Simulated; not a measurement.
# CrF6Mg, PBEsol +U with spin-orbit coupling: a self-consistent calculation at fixed positions

Program: an electronic-structure code (development build), plane waves with its own PAW datasets. The cell is strained, with displaced atoms. It was generated, and needn't be a real material.

## Input

Lengths are in Å, energies in eV and positions fractional. Keys for the starting density, mixing and convergence are left out.

```yaml
crystal:
  lattice:
    - [5.090901, -0.075143, 0.025735]
    - [-2.610526, 4.36243, 0.083666]
    - [0.06553, -2.787314, 4.307335]
  atoms:
    - { symbol: Cr, position: [0.986554, 0.994436, 0.044832], spin: 3, spin_axis: [0.01277, -0.54324, 0.83948] }
    - { symbol: F, position: [0.219916, 0.854513, 0.747588] }
    - { symbol: F, position: [0.854057, 0.10958, 0.767948] }
    - { symbol: F, position: [0.681128, 0.487237, 0.722153] }
    - { symbol: F, position: [0.745703, 0.07635, 0.251205] }
    - { symbol: F, position: [0.133835, 0.902245, 0.288583] }
    - { symbol: F, position: [0.381963, 0.527275, 0.269867] }
    - { symbol: Mg, position: [0.521959, 0.024246, 0.500152] }
kpoints:
  mp_grid: { grid: [4, 5, 4], shift: [0.0, 0.5, 0.0] }
magnetization:
  noncollinear: true
  spin_orbit: true
scf:
  occupations: { method: fermi_dirac }
hamiltonian:
  pseudopotentials: { kind: paw_fr }
  xc: pbesol
  hubbard:
    projectors: all-electron-ortho-atomic
    sites: [{ species: Cr, l: d, u_eff: 1.16 }]
basis:
  ecutwfc: 420
```

## Result

- Free energy: -10067.0804 eV per cell, -1258.3850 eV per atom (its zero depends on the PAW datasets)
- Energy extrapolated to zero smearing: -10067.0424 eV per cell
- Valence electrons: 66
- k-points at the start of the run: 80
- Spin: spinor wavefunctions
- Total spin moment of the cell: about (-1.9, -0.1, 0.6) μB

Electrons near each atom are the smooth valence density's integral over a sphere (radii in Å: Cr 1.40, F 0.96, Mg 1.40). The spheres may overlap, only waves up to 11 Å⁻¹ are summed, and the values aren't ionic charges. The spin moments are the program's own, under a smooth weight round each atom that overlaps its neighbours', so an atom can show some of a neighbour's spin and they needn't add up to the total.

| Atom | Electrons | Spin moment (x, y, z), μB |
|---|---|---|
| Cr 1 | 14.45 | -1.81, -0.10, 0.54 |
| F 2 | 6.66 | -0.01, 0.00, 0.00 |
| F 3 | 6.68 | -0.04, 0.00, 0.01 |
| F 4 | 6.75 | -0.10, -0.01, 0.03 |
| F 5 | 6.84 | -0.23, -0.01, 0.07 |
| F 6 | 6.72 | -0.14, -0.01, 0.04 |
| F 7 | 6.68 | -0.06, 0.00, 0.02 |
| Mg 8 | 11.22 | 0.00, 0.00, 0.00 |

Eigenvalues of the Hubbard occupation matrices (spin and orbital together):

- Cr 1 3d: 0.14 0.15 0.19 0.26 0.28 0.33 0.35 0.43 0.92 0.95

Long-wave Fourier components of the smooth valence density, as its integral over the cell times exp(-iG·r), in electrons:

| h k l | d, Å | Re | Im |
|---|---|---|---|
| 0 0 1 | 4.368 | -0.40 | -2.78 |
| 1 -1 0 | 4.226 | 2.11 | 0.32 |
| 1 0 0 | 4.149 | 4.46 | 3.81 |
| 0 1 -1 | 4.050 | 2.15 | 4.86 |
| 0 1 0 | 3.683 | 24.1 | 1.35 |
| 1 -1 1 | 3.656 | 24.7 | -3.29 |
| 1 0 -1 | 3.560 | 23.7 | 0.78 |
| 1 -1 -1 | 2.654 | 6.82 | 7.98 |
| 1 0 1 | 2.653 | 9.66 | 0.90 |
| 0 1 -2 | 2.556 | 8.73 | -1.12 |
| 2 -1 0 | 2.545 | 2.74 | -1.98 |
| 1 -2 1 | 2.540 | 0.65 | -0.71 |
| 1 1 -1 | 2.475 | 0.83 | 1.44 |
| 0 1 1 | 2.286 | 2.70 | -3.33 |

This state isn't known to be the ground state.
